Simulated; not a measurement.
# Dy4Si4O4, PBE: a self-consistent calculation at fixed positions

Program: an electronic-structure code (development build), plane waves with its own PAW datasets. The cell is a known structure type with other elements put in, at an estimated volume. It was generated, and needn't be a real material.

## Input

Lengths are in Å, energies in eV and positions fractional. Keys for the starting density, mixing and convergence are left out.

```yaml
crystal:
  lattice:
    - [5.679186, 0.0, 0.0]
    - [0.0, 5.657204, 0.0]
    - [-0.971881, 0.0, 5.685748]
  atoms:
    - { symbol: Dy, position: [0.30785, 0.02654, 0.21255], spin: 5.0 }
    - { symbol: Dy, position: [0.69215, 0.52654, 0.28745], spin: -5.0 }
    - { symbol: Dy, position: [0.69215, 0.97346, 0.78745], spin: -5.0 }
    - { symbol: Dy, position: [0.30785, 0.47346, 0.71255], spin: 5.0 }
    - { symbol: Si, position: [0.45597, 0.7531, 0.48786] }
    - { symbol: Si, position: [0.54403, 0.2531, 0.01214] }
    - { symbol: Si, position: [0.54403, 0.2469, 0.51214] }
    - { symbol: Si, position: [0.45597, 0.7469, 0.98786] }
    - { symbol: O, position: [0.05622, 0.32448, 0.34253] }
    - { symbol: O, position: [0.94378, 0.82448, 0.15747] }
    - { symbol: O, position: [0.94378, 0.67552, 0.65747] }
    - { symbol: O, position: [0.05622, 0.17552, 0.84253] }
kpoints:
  mp_grid: { grid: [3, 3, 3], shift: [0.0, 0.0, 0.0] }
magnetization:
  spin_polarized: true
scf:
  occupations: { method: fermi_dirac }
hamiltonian:
  pseudopotentials: { kind: paw }
  xc: pbe
basis:
  ecutwfc: 420
```

## Result

- Free energy: -47217.8751 eV per cell, -3934.8229 eV per atom (its zero depends on the PAW datasets)
- Energy extrapolated to zero smearing: -47217.5793 eV per cell
- Valence electrons: 120
- k-points at the start of the run: 10
- Spin: collinear
- Total spin moment of the cell: about 0.0 μB

Electrons near each atom are the smooth valence density's integral over a sphere (radii in Å: Dy 1.40, Si 1.40, O 0.95). The spheres may overlap, only waves up to 11 Å⁻¹ are summed, and the values aren't ionic charges. The spin moments are the program's own, from other spheres that don't overlap.

| Atom | Electrons | Spin moment, μB |
|---|---|---|
| Dy 1 | 18.62 | 4.75 |
| Dy 2 | 18.62 | -4.75 |
| Dy 3 | 18.62 | -4.75 |
| Dy 4 | 18.62 | 4.75 |
| Si 5 | 4.27 | -0.01 |
| Si 6 | 4.27 | 0.01 |
| Si 7 | 4.27 | 0.01 |
| Si 8 | 4.27 | -0.01 |
| O 9 | 5.45 | 0.03 |
| O 10 | 5.45 | -0.03 |
| O 11 | 5.45 | -0.03 |
| O 12 | 5.45 | 0.03 |

Long-wave Fourier components of the smooth valence density, as its integral over the cell times exp(-iG·r), in electrons:

| h k l | d, Å | Re | Im |
|---|---|---|---|
| 1 0 0 | 5.598 | -14.2 | 0.00 |
| 0 1 1 | 4.010 | 18.6 | 0.00 |
| 0 1 -1 | 4.010 | 18.6 | 0.00 |
| 1 1 0 | 3.979 | -13.4 | 0.00 |
| 1 -1 0 | 3.979 | 13.4 | 0.00 |
| 1 1 -1 | 3.461 | 46.8 | 0.00 |
| 1 -1 -1 | 3.461 | 46.8 | 0.00 |
| 1 1 1 | 3.091 | -43.4 | 0.00 |
| 1 -1 1 | 3.091 | -43.4 | 0.00 |
| 0 0 2 | 2.843 | -46.3 | 0.00 |
| 0 2 0 | 2.829 | 31.7 | 0.00 |
| 2 0 0 | 2.799 | -18.6 | 0.00 |
| 1 0 -2 | 2.727 | 20.1 | 0.00 |
| 0 1 2 | 2.540 | 9.14 | 0.00 |

This state isn't known to be the ground state. An open f shell has many self-consistent states, and a run often ends in a higher one.
